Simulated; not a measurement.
# CdCu3, r2SCAN: a self-consistent calculation at fixed positions

Program: an electronic-structure code (development build), plane waves with its own PAW datasets. The cell is a known structure type with other elements put in, at an estimated volume. It was generated, and needn't be a real material.

## Input

Lengths are in Å, energies in eV and positions fractional. Keys for the starting density, mixing and convergence are left out.

```yaml
crystal:
  lattice:
    - [3.858575, 0.0, 0.0]
    - [0.0, 3.858575, 0.0]
    - [0.0, 0.0, 3.858575]
  atoms:
    - { symbol: Cd, position: [0.0, 0.0, 0.0] }
    - { symbol: Cu, position: [0.0, 0.5, 0.5] }
    - { symbol: Cu, position: [0.5, 0.0, 0.5] }
    - { symbol: Cu, position: [0.5, 0.5, 0.0] }
kpoints:
  mp_grid: { grid: [5, 5, 5], shift: [0.5, 0.5, 0.5] }
magnetization:
  spin_polarized: false
scf:
  occupations: { method: fermi_dirac, width: 0.0109 }
  lower_state_search: "off"
hamiltonian:
  pseudopotentials: { kind: paw }
  xc: r2scan
basis:
  ecutwfc: 500
```

## Result

- Free energy: -28161.5548 eV per cell, -7040.3887 eV per atom (its zero depends on the PAW datasets)
- Energy extrapolated to zero smearing: -28161.5541 eV per cell
- Valence electrons: 77
- k-points at the start of the run: 10
- Spin: not polarised

Electrons near each atom are the smooth valence density's integral over a sphere (radii in Å: Cd 1.40, Cu 1.40). The spheres may overlap, only waves up to 11 Å⁻¹ are summed, and the values aren't ionic charges.

| Atom | Electrons |
|---|---|
| Cd 1 | 18.98 |
| Cu 2 | 18.55 |
| Cu 3 | 18.55 |
| Cu 4 | 18.55 |

Long-wave Fourier components of the smooth valence density, as its integral over the cell times exp(-iG·r), in electrons:

| h k l | d, Å | Re | Im |
|---|---|---|---|
| 0 0 1 | 3.859 | -0.56 | 0.00 |
| 0 1 0 | 3.859 | -0.56 | 0.00 |
| 1 0 0 | 3.859 | -0.56 | 0.00 |
| 0 1 1 | 2.728 | -1.36 | 0.00 |
| 0 1 -1 | 2.728 | -1.36 | 0.00 |
| 1 0 1 | 2.728 | -1.36 | 0.00 |
| 1 0 -1 | 2.728 | -1.36 | 0.00 |
| 1 1 0 | 2.728 | -1.36 | 0.00 |
| 1 -1 0 | 2.728 | -1.36 | 0.00 |
| 1 1 1 | 2.228 | 47.4 | 0.00 |
| 1 1 -1 | 2.228 | 47.4 | 0.00 |
| 1 -1 1 | 2.228 | 47.4 | 0.00 |
| 1 -1 -1 | 2.228 | 47.4 | 0.00 |
| 0 0 2 | 1.929 | 42.0 | 0.00 |

This state isn't known to be the ground state.
